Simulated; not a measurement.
# Ba4As4Hg2, HSE06: a self-consistent calculation at fixed positions

Program: an electronic-structure code (development build), plane waves with its own PAW datasets. The cell is a known structure type with other elements put in, at an estimated volume. It was generated, and needn't be a real material.

## Input

Lengths are in Å, energies in eV and positions fractional. Keys for the starting density, mixing and convergence are left out.

```yaml
crystal:
  lattice:
    - [0.0, 0.0, 6.796101]
    - [6.960783, -3.573122, 3.398051]
    - [6.960783, 3.573122, -3.398051]
  atoms:
    - { symbol: Ba, position: [0.30525, 0.05533, 0.66583] }
    - { symbol: Ba, position: [0.69475, 0.94467, 0.33417] }
    - { symbol: Ba, position: [0.19475, 0.66583, 0.05533] }
    - { symbol: Ba, position: [0.80525, 0.33417, 0.94467] }
    - { symbol: As, position: [0.2974, 0.81087, 0.40567] }
    - { symbol: As, position: [0.7026, 0.18913, 0.59433] }
    - { symbol: As, position: [0.2026, 0.40567, 0.81087] }
    - { symbol: As, position: [0.7974, 0.59433, 0.18913] }
    - { symbol: Hg, position: [0.25, 0.5, 0.5] }
    - { symbol: Hg, position: [0.75, 0.5, 0.5] }
kpoints:
  mp_grid: { grid: [2, 2, 2], shift: [0, 0, 0] }
magnetization:
  spin_polarized: false
scf:
  occupations: { method: fermi_dirac }
hamiltonian:
  pseudopotentials: { kind: paw }
  xc: hse06
basis:
  ecutwfc: 420
```

## Result

The hybrid ran on the mesh above. Its free energy and density were then corrected to a 4×3×3 mesh, by adding the change that a PBE run showed between the two meshes.

- Free energy: -70889.1310 eV per cell, -7088.9131 eV per atom (its zero depends on the PAW datasets)
- Valence electrons: 140
- k-points at the start of the run: 5
- Spin: not polarised

Electrons near each atom are the smooth valence density's integral over a sphere (radii in Å: Ba 1.40, As 1.40, Hg 1.40). The spheres may overlap, only waves up to 11 Å⁻¹ are summed, and the values aren't ionic charges.

| Atom | Electrons |
|---|---|
| Ba 1 | 7.32 |
| Ba 2 | 7.32 |
| Ba 3 | 7.32 |
| Ba 4 | 7.32 |
| As 5 | 14.04 |
| As 6 | 14.04 |
| As 7 | 14.04 |
| As 8 | 14.04 |
| Hg 9 | 18.74 |
| Hg 10 | 18.74 |

Long-wave Fourier components of the smooth valence density, as its integral over the cell times exp(-iG·r), in electrons:

| h k l | d, Å | Re | Im |
|---|---|---|---|
| 0 1 1 | 6.961 | 42.4 | 0.00 |
| 0 0 1 | 6.358 | -41.6 | 0.00 |
| 0 1 0 | 6.358 | -41.6 | 0.00 |
| 1 2 0 | 4.020 | 25.5 | 0.00 |
| 1 0 -2 | 4.020 | -25.5 | 0.00 |
| 1 1 1 | 4.020 | -25.5 | 0.00 |
| 1 -1 -1 | 4.020 | 25.5 | 0.00 |
| 0 1 2 | 3.892 | -29.2 | 0.00 |
| 0 2 1 | 3.892 | -29.2 | 0.00 |
| 0 1 -1 | 3.573 | -22.8 | 0.00 |
| 0 2 2 | 3.480 | -28.8 | 0.00 |
| 2 1 -1 | 3.398 | 33.2 | 0.00 |
| 0 0 2 | 3.179 | 20.9 | 0.00 |
| 0 2 0 | 3.179 | 20.9 | 0.00 |

This state isn't known to be the ground state.
